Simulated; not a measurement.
# Sc4Pt6Si4, PBE: a self-consistent calculation at fixed positions

Program: an electronic-structure code (development build), plane waves with its own PAW datasets. The cell is a slab in vacuum. It was generated, and needn't be a real material.

## Input

Lengths are in Å, energies in eV and positions fractional. Keys for the starting density, mixing and convergence are left out.

```yaml
crystal:
  lattice:
    - [3.951428, 0.0, 0.0]
    - [0.23258, 6.486281, 0.0]
    - [0.0, 0.0, 25.02213298]
  atoms:
    - { symbol: Sc, position: [0.051753, 0.384489, 0.42849065] }
    - { symbol: Sc, position: [0.110322, 0.559886, 0.65568905] }
    - { symbol: Sc, position: [0.054246, 0.879166, 0.48151558] }
    - { symbol: Sc, position: [0.09432, 0.075307, 0.59935759] }
    - { symbol: Pt, position: [0.543912, 0.169693, 0.5110104] }
    - { symbol: Pt, position: [0.569279, 0.780704, 0.57014999] }
    - { symbol: Pt, position: [0.511034, 0.682464, 0.39714017] }
    - { symbol: Pt, position: [0.50389, 0.305973, 0.33969926] }
    - { symbol: Pt, position: [0.021663, 0.997015, 0.36823739] }
    - { symbol: Pt, position: [0.054599, 0.47156, 0.54273539] }
    - { symbol: Si, position: [0.53477, 0.06175, 0.42153757] }
    - { symbol: Si, position: [0.608521, 0.888448, 0.66030074] }
    - { symbol: Si, position: [0.554938, 0.548741, 0.48917897] }
    - { symbol: Si, position: [0.580858, 0.380939, 0.59154426] }
kpoints:
  mp_grid: { grid: [5, 3, 1], shift: [0.0, 0.0, 0.0] }
magnetization:
  spin_polarized: false
scf:
  occupations: { method: fermi_dirac }
  lower_state_search: "off"
hamiltonian:
  pseudopotentials: { kind: paw }
  xc: pbe
efield:
  axis: 3
  dipole_correction: true
basis:
  ecutwfc: 420
```

## Result

- Free energy: -86232.3390 eV per cell, -6159.4528 eV per atom (its zero depends on the PAW datasets)
- Energy extrapolated to zero smearing: -86232.2065 eV per cell
- Valence electrons: 168
- k-points at the start of the run: 8
- Spin: not polarised

Electrons near each atom are the smooth valence density's integral over a sphere (radii in Å: Sc 1.40, Pt 1.40, Si 1.40). The spheres may overlap, only waves up to 11 Å⁻¹ are summed, and the values aren't ionic charges.

| Atom | Electrons |
|---|---|
| Sc 1 | 9.62 |
| Sc 2 | 9.43 |
| Sc 3 | 9.61 |
| Sc 4 | 9.62 |
| Pt 5 | 17.25 |
| Pt 6 | 17.16 |
| Pt 7 | 16.96 |
| Pt 8 | 16.77 |
| Pt 9 | 16.98 |
| Pt 10 | 17.39 |
| Si 11 | 3.94 |
| Si 12 | 3.28 |
| Si 13 | 3.96 |
| Si 14 | 3.88 |

Long-wave Fourier components of the smooth valence density, as its integral over the cell times exp(-iG·r), in electrons:

| h k l | d, Å | Re | Im |
|---|---|---|---|
| 0 0 1 | 25.022 | -135 | -12.7 |
| 0 0 2 | 12.511 | 61.0 | 12.8 |
| 0 0 3 | 8.341 | 5.25 | 2.09 |
| 0 1 0 | 6.486 | -1.40 | -2.03 |
| 0 1 1 | 6.279 | -11.3 | -5.52 |
| 0 1 -1 | 6.279 | 12.7 | 5.77 |
| 0 0 4 | 6.255 | -29.7 | -22.7 |
| 0 1 2 | 5.758 | 11.2 | 9.23 |
| 0 1 -2 | 5.758 | -10.7 | -4.54 |
| 0 1 3 | 5.120 | 2.51 | -2.16 |
| 0 1 -3 | 5.120 | -1.18 | 3.36 |
| 0 0 5 | 5.004 | 16.4 | 35.2 |
| 0 1 4 | 4.503 | -15.2 | -13.3 |
| 0 1 -4 | 4.503 | 9.64 | -7.38 |

This state isn't known to be the ground state.
